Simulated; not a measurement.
# Be2K2F7Pb, r2SCAN: a self-consistent calculation at fixed positions

Program: an electronic-structure code (development build), plane waves with its own PAW datasets. The cell is a crystal's, with a point defect. It was generated, and needn't be a real material.

## Input

Lengths are in Å, energies in eV and positions fractional. Keys for the starting density, mixing and convergence are left out.

```yaml
crystal:
  lattice:
    - [5.382951, 0.000282, 0.000149]
    - [-2.691231, 4.663999, -3.7e-05]
    - [-2.691208, 1.554623, 6.744754]
  atoms:
    - { symbol: Be, position: [0.399603, 0.589657, 0.222929] }
    - { symbol: Be, position: [0.601335, 0.39197, 0.786975] }
    - { symbol: K, position: [0.208426, 0.798093, 0.622852] }
    - { symbol: K, position: [0.793705, 0.206795, 0.383752] }
    - { symbol: F, position: [0.316928, 0.655852, 0.987532] }
    - { symbol: F, position: [0.646027, 0.329843, 0.9967] }
    - { symbol: Pb, position: [0.985902, 0.986518, 0.0093] }
    - { symbol: F, position: [0.258166, 0.711757, 0.284499] }
    - { symbol: F, position: [0.279199, 0.267797, 0.290833] }
    - { symbol: F, position: [0.725568, 0.260093, 0.70863] }
    - { symbol: F, position: [0.258818, 0.283218, 0.688607] }
    - { symbol: F, position: [0.723205, 0.74385, 0.700957] }
kpoints:
  mp_grid: { grid: [4, 4, 3], shift: [0.0, 0.0, 0.5] }
magnetization:
  spin_polarized: false
scf:
  occupations: { method: fermi_dirac }
  lower_state_search: "off"
hamiltonian:
  pseudopotentials: { kind: paw }
  xc: r2scan
total_charge: -2
basis:
  ecutwfc: 500
```

## Result

- Free energy: -20858.8181 eV per cell, -1738.2348 eV per atom (its zero depends on the PAW datasets)
- Energy extrapolated to zero smearing: -20858.7701 eV per cell
- Valence electrons: 87
- k-points at the start of the run: 26
- Spin: not polarised

Electrons near each atom are the smooth valence density's integral over a sphere (radii in Å: Be 1.31, K 1.40, F 0.96, Pb 1.40). The spheres may overlap, only waves up to 11 Å⁻¹ are summed, and the values aren't ionic charges.

| Atom | Electrons |
|---|---|
| Be 1 | 5.48 |
| Be 2 | 6.31 |
| K 3 | 7.92 |
| K 4 | 7.93 |
| F 5 | 6.80 |
| F 6 | 6.85 |
| Pb 7 | 12.08 |
| F 8 | 6.84 |
| F 9 | 6.85 |
| F 10 | 6.83 |
| F 11 | 6.82 |
| F 12 | 6.81 |

Long-wave Fourier components of the smooth valence density, as its integral over the cell times exp(-iG·r), in electrons:

| h k l | d, Å | Re | Im |
|---|---|---|---|
| 0 0 1 | 6.745 | 5.50 | 6.07 |
| 0 1 0 | 4.545 | 1.52 | -5.71 |
| 1 0 0 | 4.544 | 1.81 | -6.02 |
| 1 -1 -1 | 4.543 | 2.29 | -5.32 |
| 0 1 1 | 4.236 | -0.06 | 2.63 |
| 1 0 -1 | 4.234 | 11.8 | 3.39 |
| 1 -1 0 | 4.234 | 0.60 | 1.28 |
| 0 1 -1 | 3.429 | 2.28 | 2.97 |
| 1 0 1 | 3.429 | -8.41 | 0.06 |
| 1 -1 -2 | 3.428 | 3.81 | 4.06 |
| 0 0 2 | 3.372 | -4.77 | -4.73 |
| 0 1 2 | 3.057 | 12.5 | 2.42 |
| 1 -1 1 | 3.056 | 11.5 | 3.02 |
| 1 0 -2 | 3.056 | 7.96 | 5.59 |

This state isn't known to be the ground state.
